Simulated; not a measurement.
# InKN2Cl6, PBE: a self-consistent calculation at fixed positions

Program: an electronic-structure code (development build), plane waves with its own PAW datasets. The cell is a known structure type with other elements put in, at an estimated volume. It was generated, and needn't be a real material.

## Input

Lengths are in Å, energies in eV and positions fractional. Keys for the starting density, mixing and convergence are left out.

```yaml
crystal:
  lattice:
    - [0.0, 4.753912, 4.753912]
    - [4.753912, 0.0, 4.753912]
    - [4.753912, 4.753912, 0.0]
  atoms:
    - { symbol: In, position: [0.0, 0.0, 0.0] }
    - { symbol: K, position: [0.5, 0.5, 0.5] }
    - { symbol: "N", position: [0.25, 0.25, 0.25] }
    - { symbol: "N", position: [0.75, 0.75, 0.75] }
    - { symbol: Cl, position: [0.228, 0.228, 0.772] }
    - { symbol: Cl, position: [0.772, 0.772, 0.228] }
    - { symbol: Cl, position: [0.772, 0.228, 0.228] }
    - { symbol: Cl, position: [0.228, 0.772, 0.772] }
    - { symbol: Cl, position: [0.228, 0.772, 0.228] }
    - { symbol: Cl, position: [0.772, 0.228, 0.772] }
kpoints:
  mp_grid: { grid: [4, 4, 4], shift: [0.0, 0.0, 0.0] }
magnetization:
  spin_polarized: false
scf:
  occupations: { method: fermi_dirac, width: 0.0179 }
  lower_state_search: "off"
hamiltonian:
  pseudopotentials: { kind: paw }
  xc: pbe
basis:
  ecutwfc: 420
```

## Result

- Free energy: -14365.0594 eV per cell, -1436.5059 eV per atom (its zero depends on the PAW datasets)
- Energy extrapolated to zero smearing: -14365.0434 eV per cell
- Valence electrons: 74
- k-points at the start of the run: 8
- Spin: not polarised

Electrons near each atom are the smooth valence density's integral over a sphere (radii in Å: In 1.40, K 1.40, N 1.02, Cl 1.28). The spheres may overlap, only waves up to 11 Å⁻¹ are summed, and the values aren't ionic charges.

| Atom | Electrons |
|---|---|
| In 1 | 12.89 |
| K 2 | 8.18 |
| N 3 | 3.95 |
| N 4 | 3.95 |
| Cl 5 | 6.33 |
| Cl 6 | 6.33 |
| Cl 7 | 6.33 |
| Cl 8 | 6.33 |
| Cl 9 | 6.33 |
| Cl 10 | 6.33 |

Long-wave Fourier components of the smooth valence density, as its integral over the cell times exp(-iG·r), in electrons:

| h k l | d, Å | Re | Im |
|---|---|---|---|
| 0 0 1 | 5.489 | 8.05 | 0.00 |
| 0 1 0 | 5.489 | 8.05 | 0.00 |
| 1 0 0 | 5.489 | 8.05 | 0.00 |
| 1 1 1 | 5.489 | 8.05 | 0.00 |
| 0 1 1 | 4.754 | 19.7 | 0.00 |
| 1 0 1 | 4.754 | 19.7 | 0.00 |
| 1 1 0 | 4.754 | 19.7 | 0.00 |
| 0 1 -1 | 3.361 | 13.1 | 0.00 |
| 1 0 -1 | 3.361 | 13.1 | 0.00 |
| 1 1 2 | 3.361 | 13.1 | 0.00 |
| 1 2 1 | 3.361 | 13.1 | 0.00 |
| 1 -1 0 | 3.361 | 13.1 | 0.00 |
| 2 1 1 | 3.361 | 13.1 | 0.00 |
| 0 1 2 | 2.867 | 1.55 | 0.00 |

This state isn't known to be the ground state.
